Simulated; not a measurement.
# Nd2Si2Ru2, a composed functional: a self-consistent calculation at fixed positions

Program: an electronic-structure code (development build), plane waves with its own PAW datasets. The cell is strained, with displaced atoms. It was generated, and needn't be a real material.

## Input

Lengths are in Å, energies in eV and positions fractional. Keys for the starting density, mixing and convergence are left out.

```yaml
crystal:
  lattice:
    - [4.183449, 0.053374, 0.031995]
    - [0.053374, 4.194934, -0.002594]
    - [0.051892, -0.004207, 6.597587]
  atoms:
    - { symbol: Nd, position: [0.259227, 0.26569, 0.678744] }
    - { symbol: Nd, position: [0.743827, 0.75384, 0.319112] }
    - { symbol: Si, position: [0.268878, 0.240502, 0.171531] }
    - { symbol: Si, position: [0.747427, 0.746094, 0.825665] }
    - { symbol: Ru, position: [0.741629, 0.267956, 0.995548] }
    - { symbol: Ru, position: [0.258415, 0.76967, 0.994353] }
kpoints:
  mp_grid: { grid: [4, 4, 3], shift: [0.5, 0.5, 0.5] }
magnetization:
  spin_polarized: false
scf:
  occupations: { method: fermi_dirac }
  lower_state_search: standard
hamiltonian:
  pseudopotentials: { kind: paw }
  xc: { exchange: r2scan, correlation: pbesol }
basis:
  ecutwfc: 500
```

## Result

- Free energy: -27789.5575 eV per cell, -4631.5929 eV per atom (its zero depends on the PAW datasets)
- Energy extrapolated to zero smearing: -27789.2221 eV per cell
- Valence electrons: 68
- k-points at the start of the run: 24
- Spin: not polarised

Electrons near each atom are the smooth valence density's integral over a sphere (radii in Å: Nd 1.40, Si 1.40, Ru 1.40). The spheres may overlap, only waves up to 11 Å⁻¹ are summed, and the values aren't ionic charges.

| Atom | Electrons |
|---|---|
| Nd 1 | 11.64 |
| Nd 2 | 11.62 |
| Si 3 | 4.00 |
| Si 4 | 4.04 |
| Ru 5 | 15.63 |
| Ru 6 | 15.63 |

Long-wave Fourier components of the smooth valence density, as its integral over the cell times exp(-iG·r), in electrons:

| h k l | d, Å | Re | Im |
|---|---|---|---|
| 0 0 1 | 6.597 | 21.7 | 0.87 |
| 0 1 0 | 4.194 | -0.47 | 0.03 |
| 1 0 0 | 4.182 | -2.50 | 0.02 |
| 1 0 1 | 3.557 | 10.5 | 0.06 |
| 0 1 -1 | 3.542 | -10.8 | 1.04 |
| 0 1 1 | 3.537 | 11.6 | -0.96 |
| 1 0 -1 | 3.508 | -12.3 | 0.09 |
| 0 0 2 | 3.299 | 9.75 | 1.17 |
| 1 1 0 | 3.000 | 4.03 | -1.38 |
| 1 -1 0 | 2.924 | -4.11 | -1.84 |
| 1 1 1 | 2.741 | 21.1 | -1.82 |
| 1 1 -1 | 2.720 | 22.4 | -3.09 |
| 1 -1 1 | 2.685 | -21.3 | -2.95 |
| 1 -1 -1 | 2.662 | -21.2 | -1.82 |

This state isn't known to be the ground state.
